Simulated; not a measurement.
# F12Ag2Pd2, a composed functional: a self-consistent calculation at fixed positions

Program: an electronic-structure code (development build), plane waves with its own PAW datasets. The cell is strained, with displaced atoms. It was generated, and needn't be a real material.

## Input

Lengths are in Å, energies in eV and positions fractional. Keys for the starting density, mixing and convergence are left out.

```yaml
crystal:
  lattice:
    - [2.383395, 4.41394, -0.001542]
    - [-4.892905, -0.039389, -0.021014]
    - [-2.17719, -1.329872, 9.553635]
  atoms:
    - { symbol: F, position: [0.351466, 0.961045, 0.121561] }
    - { symbol: F, position: [0.655643, 0.044672, 0.856855] }
    - { symbol: F, position: [0.023668, 0.448218, 0.353157] }
    - { symbol: F, position: [0.948513, 0.508365, 0.6401] }
    - { symbol: Ag, position: [0.517183, 0.516529, 0.486844] }
    - { symbol: F, position: [0.687882, 0.856208, 0.343985] }
    - { symbol: F, position: [0.217203, 0.096741, 0.647468] }
    - { symbol: Ag, position: [0.013515, 0.992265, 0.014506] }
    - { symbol: F, position: [0.403123, 0.19422, 0.380985] }
    - { symbol: F, position: [0.618846, 0.837369, 0.649315] }
    - { symbol: F, position: [0.976498, 0.233294, 0.162126] }
    - { symbol: F, position: [0.044296, 0.739354, 0.874475] }
    - { symbol: F, position: [0.667881, 0.561575, 0.146661] }
    - { symbol: F, position: [0.353417, 0.469626, 0.857056] }
    - { symbol: Pd, position: [0.734584, 0.237379, 0.262543] }
    - { symbol: Pd, position: [0.286365, 0.805484, 0.749691] }
kpoints:
  mp_grid: { grid: [4, 4, 2], shift: [0.0, 0.5, 0.0] }
magnetization:
  spin_polarized: false
scf:
  occupations: { method: fermi_dirac }
  lower_state_search: "off"
hamiltonian:
  pseudopotentials: { kind: paw }
  xc:
    exchange: { pbe: { weight: 1.0, kappa: 0.471, mu: 0.1981 } }
    correlation: { pbe: { weight: 1.0, beta: 0.068 } }
basis:
  ecutwfc: 420
```

## Result

- Free energy: -38655.3882 eV per cell, -2415.9618 eV per atom (its zero depends on the PAW datasets)
- Energy extrapolated to zero smearing: -38655.2451 eV per cell
- Valence electrons: 158
- k-points at the start of the run: 16
- Spin: not polarised

Electrons near each atom are the smooth valence density's integral over a sphere (radii in Å: F 0.96, Ag 1.40, Pd 1.40). The spheres may overlap, only waves up to 11 Å⁻¹ are summed, and the values aren't ionic charges.

| Atom | Electrons |
|---|---|
| F 1 | 6.73 |
| F 2 | 6.69 |
| F 3 | 7.14 |
| F 4 | 6.66 |
| Ag 5 | 18.30 |
| F 6 | 6.84 |
| F 7 | 6.82 |
| Ag 8 | 18.19 |
| F 9 | 6.71 |
| F 10 | 6.60 |
| F 11 | 6.80 |
| F 12 | 6.74 |
| F 13 | 6.69 |
| F 14 | 6.67 |
| Pd 15 | 19.88 |
| Pd 16 | 18.91 |

Long-wave Fourier components of the smooth valence density, as its integral over the cell times exp(-iG·r), in electrons:

| h k l | d, Å | Re | Im |
|---|---|---|---|
| 0 0 1 | 9.559 | -0.79 | -2.94 |
| 0 0 2 | 4.780 | -13.7 | 2.38 |
| 1 0 0 | 4.352 | -5.18 | 1.87 |
| 0 1 0 | 4.251 | 8.35 | 1.61 |
| 1 -1 -1 | 4.195 | -1.81 | 0.77 |
| 1 0 -1 | 4.186 | -3.54 | -3.90 |
| 1 -1 0 | 4.122 | -0.86 | -1.46 |
| 0 1 1 | 4.084 | -4.66 | 8.29 |
| 1 0 1 | 3.769 | 56.0 | -5.84 |
| 0 1 -1 | 3.712 | 59.7 | -1.13 |
| 1 -1 -2 | 3.611 | 57.7 | -2.40 |
| 1 -1 1 | 3.476 | 0.73 | -5.81 |
| 1 0 -2 | 3.466 | 3.05 | 4.79 |
| 0 1 2 | 3.400 | -2.61 | -4.74 |

This state isn't known to be the ground state.
